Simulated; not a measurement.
# TeAg2Na2O6, r2SCAN: a self-consistent calculation at fixed positions

Program: an electronic-structure code (development build), plane waves with its own PAW datasets. The cell is a known structure type with other elements put in, at an estimated volume. It was generated, and needn't be a real material.

## Input

Lengths are in Å, energies in eV and positions fractional. Keys for the starting density, mixing and convergence are left out.

```yaml
crystal:
  lattice:
    - [2.952251, 4.488525, 0.0]
    - [2.952251, -4.488525, 0.0]
    - [2.473767, 0.0, -5.624732]
  atoms:
    - { symbol: Te, position: [0.0, 0.0, 0.0] }
    - { symbol: Ag, position: [0.66475, 0.33525, 0.0] }
    - { symbol: Ag, position: [0.33525, 0.66475, 0.0] }
    - { symbol: Na, position: [0.18392, 0.81608, 0.5] }
    - { symbol: Na, position: [0.81608, 0.18392, 0.5] }
    - { symbol: O, position: [0.3568, 0.0304, 0.7879] }
    - { symbol: O, position: [0.9696, 0.6432, 0.2121] }
    - { symbol: O, position: [0.6432, 0.9696, 0.2121] }
    - { symbol: O, position: [0.0304, 0.3568, 0.7879] }
    - { symbol: O, position: [0.7574, 0.7574, 0.836] }
    - { symbol: O, position: [0.2426, 0.2426, 0.164] }
kpoints:
  mp_grid: { grid: [4, 4, 3], shift: [0.0, 0.0, 0.5] }
magnetization:
  spin_polarized: false
scf:
  occupations: { method: fermi_dirac }
  lower_state_search: "off"
hamiltonian:
  pseudopotentials: { kind: paw }
  xc: r2scan
basis:
  ecutwfc: 500
```

## Result

- Free energy: -28585.8865 eV per cell, -2598.7170 eV per atom (its zero depends on the PAW datasets)
- Energy extrapolated to zero smearing: -28585.8179 eV per cell
- Valence electrons: 108
- k-points at the start of the run: 17
- Spin: not polarised

Electrons near each atom are the smooth valence density's integral over a sphere (radii in Å: Te 1.40, Ag 1.40, Na 1.40, O 0.95). The spheres may overlap, only waves up to 11 Å⁻¹ are summed, and the values aren't ionic charges.

| Atom | Electrons |
|---|---|
| Te 1 | 14.73 |
| Ag 2 | 18.45 |
| Ag 3 | 18.45 |
| Na 4 | 8.32 |
| Na 5 | 8.32 |
| O 6 | 5.70 |
| O 7 | 5.70 |
| O 8 | 5.70 |
| O 9 | 5.70 |
| O 10 | 5.72 |
| O 11 | 5.72 |

Long-wave Fourier components of the smooth valence density, as its integral over the cell times exp(-iG·r), in electrons:

| h k l | d, Å | Re | Im |
|---|---|---|---|
| 0 0 1 | 5.625 | 41.3 | 0.00 |
| 0 1 0 | 4.630 | 6.56 | 0.00 |
| 1 0 0 | 4.630 | 6.56 | 0.00 |
| 1 -1 0 | 4.489 | -12.5 | 0.00 |
| 0 1 1 | 4.395 | -7.88 | 0.00 |
| 1 0 1 | 4.395 | -7.88 | 0.00 |
| 1 -1 1 | 3.508 | 9.29 | 0.00 |
| 1 -1 -1 | 3.508 | 9.29 | 0.00 |
| 0 1 -1 | 3.090 | -9.11 | 0.00 |
| 1 0 -1 | 3.090 | -9.11 | 0.00 |
| 1 1 1 | 2.942 | 23.2 | 0.00 |
| 0 1 2 | 2.885 | -5.19 | 0.00 |
| 1 0 2 | 2.885 | -5.19 | 0.00 |
| 0 0 2 | 2.812 | 26.2 | 0.00 |

This state isn't known to be the ground state.
